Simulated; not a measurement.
# BiN2Th2, PBE: a self-consistent calculation at fixed positions

Program: an electronic-structure code (development build), plane waves with its own PAW datasets. The cell is strained, with displaced atoms. It was generated, and needn't be a real material.

## Input

Lengths are in Å, energies in eV and positions fractional. Keys for the starting density, mixing and convergence are left out.

```yaml
crystal:
  lattice:
    - [-0.023448, 4.041712, -0.009394]
    - [4.041087, -0.023448, -0.001177]
    - [2.010785, 2.024832, -6.798214]
  atoms:
    - { symbol: Bi, position: [0.013716, 0.997435, 0.996707] }
    - { symbol: "N", position: [0.271176, 0.734489, 0.50143] }
    - { symbol: "N", position: [0.749878, 0.243848, 0.497776] }
    - { symbol: Th, position: [0.314206, 0.365312, 0.302414] }
    - { symbol: Th, position: [0.656234, 0.656004, 0.687591] }
kpoints:
  mp_grid: { grid: [5, 5, 3], shift: [0.5, 0.0, 0.5] }
magnetization:
  spin_polarized: false
scf:
  occupations: { method: gaussian, width: 0.0147 }
  lower_state_search: "off"
hamiltonian:
  pseudopotentials: { kind: paw }
  xc: pbe
basis:
  ecutwfc: 420
```

## Result

- Free energy: -39638.4489 eV per cell, -7927.6898 eV per atom (its zero depends on the PAW datasets)
- Energy extrapolated to zero smearing: -39638.4484 eV per cell
- Valence electrons: 49
- k-points at the start of the run: 38
- Spin: not polarised

Electrons near each atom are the smooth valence density's integral over a sphere (radii in Å: Bi 1.40, N 1.02, Th 1.40). The spheres may overlap, only waves up to 11 Å⁻¹ are summed, and the values aren't ionic charges.

| Atom | Electrons |
|---|---|
| Bi 1 | 12.96 |
| N 2 | 4.89 |
| N 3 | 4.90 |
| Th 4 | 8.64 |
| Th 5 | 8.66 |

Long-wave Fourier components of the smooth valence density, as the integral over the cell of the density times exp(-iG·r), in electrons:

| h k l | d, Å | Re | Im |
|---|---|---|---|
| 0 0 1 | 6.793 | -3.17 | 0.04 |
| 1 0 1 | 3.879 | 3.09 | -1.67 |
| 0 1 1 | 3.874 | 4.07 | 0.60 |
| 0 1 0 | 3.873 | 2.67 | 0.63 |
| 1 0 0 | 3.869 | 3.97 | -1.35 |
| 0 0 2 | 3.396 | 9.44 | -0.05 |
| 1 0 2 | 3.022 | 14.6 | 0.82 |
| 0 1 2 | 3.016 | 15.5 | 0.41 |
| 0 1 -1 | 3.014 | 15.7 | -0.74 |
| 1 0 -1 | 3.008 | 16.0 | -0.39 |
| 1 -1 0 | 2.874 | 7.68 | 1.28 |
| 1 1 1 | 2.841 | 7.57 | 0.00 |
| 1 -1 1 | 2.650 | 11.8 | -1.62 |
| 1 -1 -1 | 2.644 | 9.98 | -2.08 |

This state isn't known to be the ground state.
